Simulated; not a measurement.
# Co2B6V2, r2SCAN: a self-consistent calculation at fixed positions

Program: an electronic-structure code (development build), plane waves with its own PAW datasets. The cell is strained, with displaced atoms. It was generated, and needn't be a real material.

## Input

Lengths are in Å, energies in eV and positions fractional. Keys for the starting density, mixing and convergence are left out.

```yaml
crystal:
  lattice:
    - [2.988125, -0.012542, 0.008997]
    - [1.530266, -8.91522, 0.146779]
    - [-0.008819, 0.048319, -2.935245]
  atoms:
    - { symbol: Co, position: [0.207056, 0.583441, 0.747066] }
    - { symbol: Co, position: [0.797846, 0.40886, 0.254707] }
    - { symbol: B, position: [0.636135, 0.695566, 0.747932] }
    - { symbol: B, position: [0.335986, 0.300423, 0.253611] }
    - { symbol: V, position: [0.928274, 0.142398, 0.740402] }
    - { symbol: V, position: [0.043934, 0.855285, 0.253968] }
    - { symbol: B, position: [0.32612, 0.344815, 0.749313] }
    - { symbol: B, position: [0.676827, 0.65495, 0.257165] }
    - { symbol: B, position: [0.508815, 0.949159, 0.746728] }
    - { symbol: B, position: [0.469153, 0.051282, 0.24482] }
kpoints:
  mp_grid: { grid: [6, 2, 6], shift: [0.5, 0.0, 0.5] }
magnetization:
  spin_polarized: false
scf:
  occupations: { method: fermi_dirac }
  lower_state_search: "off"
hamiltonian:
  pseudopotentials: { kind: paw }
  xc: r2scan
basis:
  ecutwfc: 500
```

## Result

- Free energy: -17038.1699 eV per cell, -1703.8170 eV per atom (its zero depends on the PAW datasets)
- Energy extrapolated to zero smearing: -17038.1029 eV per cell
- Valence electrons: 78
- k-points at the start of the run: 36
- Spin: not polarised

Electrons near each atom are the smooth valence density's integral over a sphere (radii in Å: Co 1.39, B 1.15, V 1.40). The spheres may overlap, only waves up to 11 Å⁻¹ are summed, and the values aren't ionic charges.

| Atom | Electrons |
|---|---|
| Co 1 | 17.98 |
| Co 2 | 18.04 |
| B 3 | 4.24 |
| B 4 | 4.31 |
| V 5 | 12.76 |
| V 6 | 12.73 |
| B 7 | 3.84 |
| B 8 | 3.83 |
| B 9 | 3.43 |
| B 10 | 3.44 |

Long-wave Fourier components of the smooth valence density, as its integral over the cell times exp(-iG·r), in electrons:

| h k l | d, Å | Re | Im |
|---|---|---|---|
| 0 1 0 | 8.905 | -12.4 | -0.60 |
| 0 2 0 | 4.453 | 7.07 | 0.48 |
| 0 3 0 | 2.968 | -6.22 | -0.10 |
| 1 1 0 | 2.951 | 15.0 | 1.07 |
| 1 0 0 | 2.943 | 16.8 | 0.93 |
| 0 0 1 | 2.934 | -1.43 | 0.00 |
| 0 1 -1 | 2.814 | 1.60 | 0.50 |
| 0 1 1 | 2.760 | -1.34 | -0.01 |
| 1 2 0 | 2.678 | -12.6 | -0.25 |
| 1 -1 0 | 2.660 | -10.4 | 1.09 |
| 0 2 -1 | 2.487 | -32.3 | -1.10 |
| 0 2 1 | 2.414 | 31.5 | 1.32 |
| 1 3 0 | 2.298 | 9.44 | 0.10 |
| 1 -2 0 | 2.280 | 11.2 | -1.99 |

This state isn't known to be the ground state.
